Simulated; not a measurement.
# F6CoSn, r2SCAN: a self-consistent calculation at fixed positions

Program: an electronic-structure code (development build), plane waves with its own PAW datasets. The cell is strained, with displaced atoms. It was generated, and needn't be a real material.

## Input

Lengths are in Å, energies in eV and positions fractional. Keys for the starting density, mixing and convergence are left out.

```yaml
crystal:
  lattice:
    - [5.093559, -0.050152, -0.002026]
    - [-2.590212, 4.442345, 0.007302]
    - [0.02715, -2.938371, 4.768056]
  atoms:
    - { symbol: F, position: [0.393377, 0.219219, 0.229924] }
    - { symbol: F, position: [0.01503, 0.398437, 0.212669] }
    - { symbol: F, position: [0.816029, 0.82148, 0.250081] }
    - { symbol: F, position: [0.564822, 0.776819, 0.756676] }
    - { symbol: F, position: [0.976235, 0.560646, 0.756895] }
    - { symbol: F, position: [0.202529, 0.16945, 0.755833] }
    - { symbol: Co, position: [0.508809, 0.996514, 0.501391] }
    - { symbol: Sn, position: [0.986928, 0.974324, 0.979156] }
kpoints:
  mp_grid: { grid: [4, 5, 4], shift: [0.0, 0.5, 0.0] }
magnetization:
  spin_polarized: false
scf:
  occupations: { method: fermi_dirac }
  lower_state_search: "off"
hamiltonian:
  pseudopotentials: { kind: paw }
  xc: r2scan
basis:
  ecutwfc: 500
```

## Result

- Free energy: -16026.6807 eV per cell, -2003.3351 eV per atom (its zero depends on the PAW datasets)
- Energy extrapolated to zero smearing: -16026.5696 eV per cell
- Valence electrons: 73
- k-points at the start of the run: 42
- Spin: not polarised

Electrons near each atom are the smooth valence density's integral over a sphere (radii in Å: F 0.96, Co 1.39, Sn 1.40). The spheres may overlap, only waves up to 11 Å⁻¹ are summed, and the values aren't ionic charges.

| Atom | Electrons |
|---|---|
| F 1 | 6.76 |
| F 2 | 6.77 |
| F 3 | 6.71 |
| F 4 | 6.73 |
| F 5 | 6.76 |
| F 6 | 6.74 |
| Co 7 | 15.44 |
| Sn 8 | 13.27 |

Long-wave Fourier components of the smooth valence density, as the integral over the cell of the density times exp(-iG·r), in electrons:

| h k l | d, Å | Re | Im |
|---|---|---|---|
| 0 0 1 | 4.772 | -0.94 | 1.64 |
| 1 -1 0 | 4.252 | 2.67 | 0.76 |
| 0 1 -1 | 4.217 | 1.94 | -0.90 |
| 1 0 0 | 4.185 | 2.03 | 0.26 |
| 1 -1 1 | 3.776 | 19.3 | -2.67 |
| 0 1 0 | 3.763 | 19.9 | 0.56 |
| 1 0 -1 | 3.732 | 19.8 | -0.36 |
| 1 -1 -1 | 2.792 | 21.1 | -0.11 |
| 0 1 -2 | 2.777 | 24.3 | -1.25 |
| 1 0 1 | 2.771 | 23.2 | -0.97 |
| 1 -2 1 | 2.571 | 4.54 | 0.56 |
| 2 -1 0 | 2.546 | 5.86 | -3.24 |
| 1 1 -1 | 2.528 | 5.38 | -0.07 |
| 1 -1 2 | 2.406 | -9.60 | 3.27 |

This state isn't known to be the ground state. Spin polarisation was switched off, and a magnetic state may lie much lower.
